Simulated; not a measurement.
# O2Cd2Br6, r2SCAN: a self-consistent calculation at fixed positions

Program: an electronic-structure code (development build), plane waves with its own PAW datasets. The cell is a known structure type with other elements put in, at an estimated volume, with no exact symmetry. It was generated, and needn't be a real material.

## Input

Lengths are in Å, energies in eV and positions fractional. Keys for the starting density, mixing and convergence are left out.

```yaml
crystal:
  lattice:
    - [-0.08519432, 4.00742975, -0.04907113]
    - [8.49111825, -2.18980547, 0.0454747]
    - [3.72303693, 0.02589789, -8.68405541]
  atoms:
    - { symbol: O, position: [0.761021, 0.473686, 0.573524] }
    - { symbol: O, position: [0.176802, 0.538219, 0.420677] }
    - { symbol: Cd, position: [0.205198, 0.381641, 0.697978] }
    - { symbol: Cd, position: [0.726644, 0.613549, 0.276808] }
    - { symbol: Br, position: [0.44271, 0.641473, 0.724607] }
    - { symbol: Br, position: [0.629852, 0.349967, 0.230385] }
    - { symbol: Br, position: [0.619597, 0.224259, 0.934028] }
    - { symbol: Br, position: [0.38596, 0.785384, 0.05577] }
    - { symbol: Br, position: [0.017968, 0.066557, 0.650196] }
    - { symbol: Br, position: [0.967004, 0.906557, 0.360047] }
kpoints:
  mp_grid: { grid: [5, 3, 2], shift: [0.5, 0.0, 0.5] }
magnetization:
  spin_polarized: false
scf:
  occupations: { method: fermi_dirac, width: 0.0253 }
  lower_state_search: "off"
hamiltonian:
  pseudopotentials: { kind: paw }
  xc: r2scan
basis:
  ecutwfc: 500
```

## Result

- Free energy: -34423.9545 eV per cell, -3442.3955 eV per atom (its zero depends on the PAW datasets)
- Energy extrapolated to zero smearing: -34423.9248 eV per cell
- Valence electrons: 94
- k-points at the start of the run: 15
- Spin: not polarised

Electrons near each atom are the smooth valence density's integral over a sphere (radii in Å: O 0.95, Cd 1.40, Br 1.40). The spheres may overlap, only waves up to 11 Å⁻¹ are summed, and the values aren't ionic charges.

| Atom | Electrons |
|---|---|
| O 1 | 5.34 |
| O 2 | 5.33 |
| Cd 3 | 18.72 |
| Cd 4 | 18.61 |
| Br 5 | 6.01 |
| Br 6 | 5.96 |
| Br 7 | 5.88 |
| Br 8 | 5.92 |
| Br 9 | 5.83 |
| Br 10 | 5.81 |

Long-wave Fourier components of the smooth valence density, as its integral over the cell times exp(-iG·r), in electrons:

| h k l | d, Å | Re | Im |
|---|---|---|---|
| 0 0 1 | 8.691 | -15.8 | -0.34 |
| 0 1 0 | 7.766 | -33.3 | 0.64 |
| 0 1 1 | 7.413 | 36.7 | 1.01 |
| 0 1 -1 | 4.912 | -10.2 | -1.29 |
| 0 1 2 | 4.648 | 10.5 | 3.98 |
| 0 0 2 | 4.346 | -26.5 | -6.22 |
| 0 2 1 | 4.214 | -36.3 | -0.54 |
| 1 -1 0 | 3.924 | 15.9 | 2.24 |
| 0 2 0 | 3.883 | 7.26 | 0.48 |
| 1 0 0 | 3.831 | 0.03 | 2.88 |
| 0 2 2 | 3.707 | 10.3 | 1.48 |
| 1 -1 -1 | 3.682 | 15.5 | -0.60 |
| 1 0 1 | 3.673 | 14.4 | 6.35 |
| 1 -1 1 | 3.480 | -34.7 | -4.34 |

This state isn't known to be the ground state.
